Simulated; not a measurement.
# Zr2Cu, r2SCAN: a self-consistent calculation at fixed positions

Program: an electronic-structure code (development build), plane waves with its own PAW datasets. The cell is a known structure type with other elements put in, at an estimated volume. It was generated, and needn't be a real material.

## Input

Lengths are in Å, energies in eV and positions fractional. Keys for the starting density, mixing and convergence are left out.

```yaml
crystal:
  lattice:
    - [0.0, 3.019524, 0.0]
    - [3.019524, 0.0, 0.0]
    - [1.509762, 1.509762, -5.303245]
  atoms:
    - { symbol: Zr, position: [0.34, 0.34, 0.32] }
    - { symbol: Zr, position: [0.66, 0.66, 0.68] }
    - { symbol: Cu, position: [0.0, 0.0, 0.0] }
kpoints:
  mp_grid: { grid: [6, 6, 4], shift: [0.0, 0.0, 0.5] }
magnetization:
  spin_polarized: false
scf:
  occupations: { method: fermi_dirac }
  lower_state_search: "off"
hamiltonian:
  pseudopotentials: { kind: paw }
  xc: r2scan
basis:
  ecutwfc: 500
```

## Result

- Free energy: -15020.8278 eV per cell, -5006.9426 eV per atom (its zero depends on the PAW datasets)
- Energy extrapolated to zero smearing: -15020.8025 eV per cell
- Valence electrons: 43
- k-points at the start of the run: 42
- Spin: not polarised

Electrons near each atom are the smooth valence density's integral over a sphere (radii in Å: Zr 1.40, Cu 1.40). The spheres may overlap, only waves up to 11 Å⁻¹ are summed, and the values aren't ionic charges.

| Atom | Electrons |
|---|---|
| Zr 1 | 10.42 |
| Zr 2 | 10.42 |
| Cu 3 | 18.91 |

Long-wave Fourier components of the smooth valence density, as its integral over the cell times exp(-iG·r), in electrons:

| h k l | d, Å | Re | Im |
|---|---|---|---|
| 0 0 1 | 5.303 | 9.28 | 0.00 |
| 0 1 0 | 2.904 | 8.27 | 0.00 |
| 0 1 1 | 2.904 | 8.27 | 0.00 |
| 1 0 0 | 2.904 | 8.27 | 0.00 |
| 1 0 1 | 2.904 | 8.27 | 0.00 |
| 0 0 2 | 2.652 | 7.34 | 0.00 |
| 0 1 2 | 2.296 | 20.6 | 0.00 |
| 0 1 -1 | 2.296 | 20.6 | 0.00 |
| 1 0 2 | 2.296 | 20.6 | 0.00 |
| 1 0 -1 | 2.296 | 20.6 | 0.00 |
| 1 1 1 | 2.135 | 19.1 | 0.00 |
| 1 -1 0 | 2.135 | 19.1 | 0.00 |
| 1 1 0 | 1.981 | 8.67 | 0.00 |
| 1 1 2 | 1.981 | 8.66 | 0.00 |

This state isn't known to be the ground state.
